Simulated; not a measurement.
# P2Co2Nb8, PBE: a self-consistent calculation at fixed positions

Program: an electronic-structure code (development build), plane waves with its own PAW datasets. The cell is strained, with displaced atoms. It was generated, and needn't be a real material.

## Input

Lengths are in Å, energies in eV and positions fractional. Keys for the starting density, mixing and convergence are left out.

```yaml
crystal:
  lattice:
    - [5.898591, 0.002189, -0.014833]
    - [0.002189, 5.929813, 0.008833]
    - [-0.012113, 0.007213, 4.830643]
  atoms:
    - { symbol: P, position: [0.502277, 0.500005, 0.249832] }
    - { symbol: P, position: [0.49618, 0.508577, 0.760698] }
    - { symbol: Co, position: [0.009605, 0.004724, 0.247509] }
    - { symbol: Co, position: [0.000434, 0.006196, 0.746923] }
    - { symbol: Nb, position: [0.153308, 0.659847, 0.998029] }
    - { symbol: Nb, position: [0.334741, 0.168038, 0.997282] }
    - { symbol: Nb, position: [0.838494, 0.336235, 0.000298] }
    - { symbol: Nb, position: [0.664001, 0.847595, 0.001829] }
    - { symbol: Nb, position: [0.170183, 0.341641, 0.498977] }
    - { symbol: Nb, position: [0.337064, 0.832246, 0.505313] }
    - { symbol: Nb, position: [0.832909, 0.655002, 0.500977] }
    - { symbol: Nb, position: [0.657671, 0.168597, 0.504121] }
kpoints:
  mp_grid: { grid: [3, 3, 4], shift: [0.5, 0.0, 0.0] }
magnetization:
  spin_polarized: false
scf:
  occupations: { method: fermi_dirac }
  lower_state_search: "off"
hamiltonian:
  pseudopotentials: { kind: paw }
  xc: pbe
basis:
  ecutwfc: 420
```

## Result

- Free energy: -48185.8950 eV per cell, -4015.4913 eV per atom (its zero depends on the PAW datasets)
- Energy extrapolated to zero smearing: -48185.7292 eV per cell
- Valence electrons: 148
- k-points at the start of the run: 19
- Spin: not polarised

Electrons near each atom are the smooth valence density's integral over a sphere (radii in Å: P 1.39, Co 1.39, Nb 1.40). The spheres may overlap, only waves up to 11 Å⁻¹ are summed, and the values aren't ionic charges.

| Atom | Electrons |
|---|---|
| P 1 | 5.65 |
| P 2 | 5.67 |
| Co 3 | 17.60 |
| Co 4 | 17.61 |
| Nb 5 | 11.76 |
| Nb 6 | 11.80 |
| Nb 7 | 11.79 |
| Nb 8 | 11.72 |
| Nb 9 | 11.81 |
| Nb 10 | 11.77 |
| Nb 11 | 11.74 |
| Nb 12 | 11.74 |

Long-wave Fourier components of the smooth valence density, as its integral over the cell times exp(-iG·r), in electrons:

| h k l | d, Å | Re | Im |
|---|---|---|---|
| 0 1 0 | 5.930 | 22.5 | -1.74 |
| 1 0 0 | 5.899 | 23.5 | -1.06 |
| 0 0 1 | 4.831 | 0.17 | 0.74 |
| 1 1 0 | 4.184 | 14.6 | -0.81 |
| 1 -1 0 | 4.180 | 14.9 | -0.06 |
| 0 1 1 | 3.751 | 0.91 | -0.21 |
| 1 0 -1 | 3.747 | 1.62 | 0.63 |
| 0 1 -1 | 3.740 | 1.02 | -0.65 |
| 1 0 1 | 3.728 | 0.76 | 0.21 |
| 1 -1 -1 | 3.170 | 0.80 | 1.05 |
| 1 1 -1 | 3.165 | -0.04 | 0.56 |
| 1 1 1 | 3.160 | -1.31 | 1.03 |
| 1 -1 1 | 3.152 | -0.78 | 0.05 |
| 0 2 0 | 2.965 | 4.49 | -1.57 |

This state isn't known to be the ground state.
